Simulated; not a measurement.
# Ga7Sb7, a composed functional: a self-consistent calculation at fixed positions

Program: an electronic-structure code (development build), plane waves with its own PAW datasets. The cell is a slab in vacuum. It was generated, and needn't be a real material.

## Input

Lengths are in Å, energies in eV and positions fractional. Keys for the starting density, mixing and convergence are left out.

```yaml
crystal:
  lattice:
    - [4.45516, 0.0, 0.0]
    - [2.205803, 3.874755, 0.0]
    - [0.0, 0.0, 33.107307]
  atoms:
    - { symbol: Ga, position: [0.118435, 0.113267, 0.041532] }
    - { symbol: Ga, position: [0.476416, 0.433481, 0.158309] }
    - { symbol: Ga, position: [0.807924, 0.746165, 0.254648] }
    - { symbol: Ga, position: [0.131643, 0.097825, 0.370027] }
    - { symbol: Ga, position: [0.498422, 0.386537, 0.480114] }
    - { symbol: Ga, position: [0.830853, 0.74082, 0.589167] }
    - { symbol: Ga, position: [0.163819, 0.027819, 0.702504] }
    - { symbol: Sb, position: [0.430862, 0.480078, 0.070523] }
    - { symbol: Sb, position: [0.805404, 0.783688, 0.177798] }
    - { symbol: Sb, position: [0.127193, 0.08827, 0.289884] }
    - { symbol: Sb, position: [0.459852, 0.414345, 0.399498] }
    - { symbol: Sb, position: [0.821871, 0.721683, 0.508607] }
    - { symbol: Sb, position: [0.171652, 0.077171, 0.62095] }
    - { symbol: Sb, position: [0.483796, 0.33643, 0.728818] }
kpoints:
  mp_grid: { grid: [5, 5, 1], shift: [0.0, 0.0, 0.0] }
magnetization:
  spin_polarized: false
scf:
  occupations: { method: fermi_dirac }
  lower_state_search: "off"
hamiltonian:
  pseudopotentials: { kind: paw }
  xc: { exchange: pbe, correlation: none }
basis:
  ecutwfc: 420
```

## Result

- Free energy: -71063.9318 eV per cell, -5075.9951 eV per atom (its zero depends on the PAW datasets)
- Energy extrapolated to zero smearing: -71063.8235 eV per cell
- Valence electrons: 196
- k-points at the start of the run: 13
- Spin: not polarised

Electrons near each atom are the smooth valence density's integral over a sphere (radii in Å: Ga 1.40, Sb 1.40). The spheres may overlap, only waves up to 11 Å⁻¹ are summed, and the values aren't ionic charges.

| Atom | Electrons |
|---|---|
| Ga 1 | 11.80 |
| Ga 2 | 11.97 |
| Ga 3 | 11.94 |
| Ga 4 | 11.95 |
| Ga 5 | 11.96 |
| Ga 6 | 11.93 |
| Ga 7 | 11.97 |
| Sb 8 | 13.09 |
| Sb 9 | 13.25 |
| Sb 10 | 13.09 |
| Sb 11 | 13.15 |
| Sb 12 | 13.14 |
| Sb 13 | 13.09 |
| Sb 14 | 13.06 |

Long-wave Fourier components of the smooth valence density, as its integral over the cell times exp(-iG·r), in electrons:

| h k l | d, Å | Re | Im |
|---|---|---|---|
| 0 0 1 | 33.107 | -40.7 | -36.1 |
| 0 0 2 | 16.554 | -7.33 | -42.0 |
| 0 0 3 | 11.036 | 11.3 | -20.3 |
| 0 0 4 | 8.277 | 7.31 | 1.96 |
| 0 0 5 | 6.622 | -6.43 | -4.39 |
| 0 0 6 | 5.518 | -7.79 | -24.4 |
| 0 0 7 | 4.730 | 4.36 | -26.9 |
| 0 0 8 | 4.138 | 15.0 | -7.29 |
| 0 1 0 | 3.875 | 1.80 | -10.3 |
| 1 0 0 | 3.872 | -1.88 | -11.9 |
| 1 1 0 | 3.853 | 7.75 | 0.67 |
| 0 1 1 | 3.849 | 2.40 | 7.36 |
| 0 1 -1 | 3.849 | -13.9 | -13.3 |
| 1 0 1 | 3.845 | 3.50 | -5.92 |

This state isn't known to be the ground state.
